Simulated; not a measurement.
# S8Rb2Sm2, PBE: a self-consistent calculation at fixed positions

Program: an electronic-structure code (development build), plane waves with its own PAW datasets. The cell is a known structure type with other elements put in, then strained and with its atoms displaced. It was generated, and needn't be a real material.

## Input

Lengths are in Å, energies in eV and positions fractional. Keys for the starting density, mixing and convergence are left out.

```yaml
crystal:
  lattice:
    - [6.091001, 0.084255, 0.21277]
    - [0.084255, 6.20429, 0.051793]
    - [0.279207, 0.067965, 8.025837]
  atoms:
    - { symbol: S, position: [0.606146, 0.108098, 0.299944] }
    - { symbol: S, position: [0.391411, 0.611555, 0.297696] }
    - { symbol: S, position: [0.892077, 0.390368, 0.307474] }
    - { symbol: S, position: [0.114231, 0.896811, 0.296556] }
    - { symbol: S, position: [0.600784, 0.394676, 0.69947] }
    - { symbol: S, position: [0.394762, 0.895353, 0.700184] }
    - { symbol: S, position: [0.898709, 0.100186, 0.705764] }
    - { symbol: S, position: [0.106146, 0.608557, 0.700145] }
    - { symbol: Rb, position: [0.240009, 0.248173, 0.998775] }
    - { symbol: Rb, position: [0.757854, 0.749014, 0.000767] }
    - { symbol: Sm, position: [0.259985, 0.249771, 0.502584] }
    - { symbol: Sm, position: [0.748039, 0.747345, 0.496195] }
kpoints:
  mp_grid: { grid: [3, 3, 3], shift: [0.5, 0.0, 0.5] }
magnetization:
  spin_polarized: false
scf:
  occupations: { method: cold, width: 0.0706 }
  lower_state_search: "off"
hamiltonian:
  pseudopotentials: { kind: paw }
  xc: pbe
total_charge: -2
basis:
  ecutwfc: 420
```

## Result

- Free energy: -30228.4834 eV per cell, -2519.0403 eV per atom (its zero depends on the PAW datasets)
- Energy extrapolated to zero smearing: -30228.4790 eV per cell
- Valence electrons: 100
- k-points at the start of the run: 14
- Spin: not polarised

Electrons near each atom are the smooth valence density's integral over a sphere (radii in Å: S 1.32, Rb 1.40, Sm 1.40). The spheres may overlap, only waves up to 11 Å⁻¹ are summed, and the values aren't ionic charges.

| Atom | Electrons |
|---|---|
| S 1 | 5.29 |
| S 2 | 5.26 |
| S 3 | 5.27 |
| S 4 | 5.27 |
| S 5 | 5.25 |
| S 6 | 5.28 |
| S 7 | 5.24 |
| S 8 | 5.26 |
| Rb 9 | 7.52 |
| Rb 10 | 7.52 |
| Sm 11 | 13.79 |
| Sm 12 | 13.78 |

Long-wave Fourier components of the smooth valence density, as its integral over the cell times exp(-iG·r), in electrons:

| h k l | d, Å | Re | Im |
|---|---|---|---|
| 0 0 1 | 8.011 | -26.4 | 0.03 |
| 0 1 0 | 6.202 | 0.18 | 0.09 |
| 1 0 0 | 6.078 | -0.37 | -0.40 |
| 1 0 1 | 5.012 | 2.23 | 0.14 |
| 0 1 1 | 4.941 | 0.87 | 0.09 |
| 0 1 -1 | 4.868 | 0.01 | 0.15 |
| 1 0 -1 | 4.688 | 1.15 | -0.23 |
| 1 1 0 | 4.400 | -22.3 | -0.02 |
| 1 -1 0 | 4.285 | 22.2 | -0.91 |
| 0 0 2 | 4.005 | 8.00 | 0.45 |
| 1 1 1 | 3.960 | 6.85 | -0.36 |
| 1 -1 1 | 3.840 | -6.71 | 1.37 |
| 1 1 -1 | 3.761 | 7.64 | -0.23 |
| 1 -1 -1 | 3.719 | -6.77 | 0.33 |

This state isn't known to be the ground state.
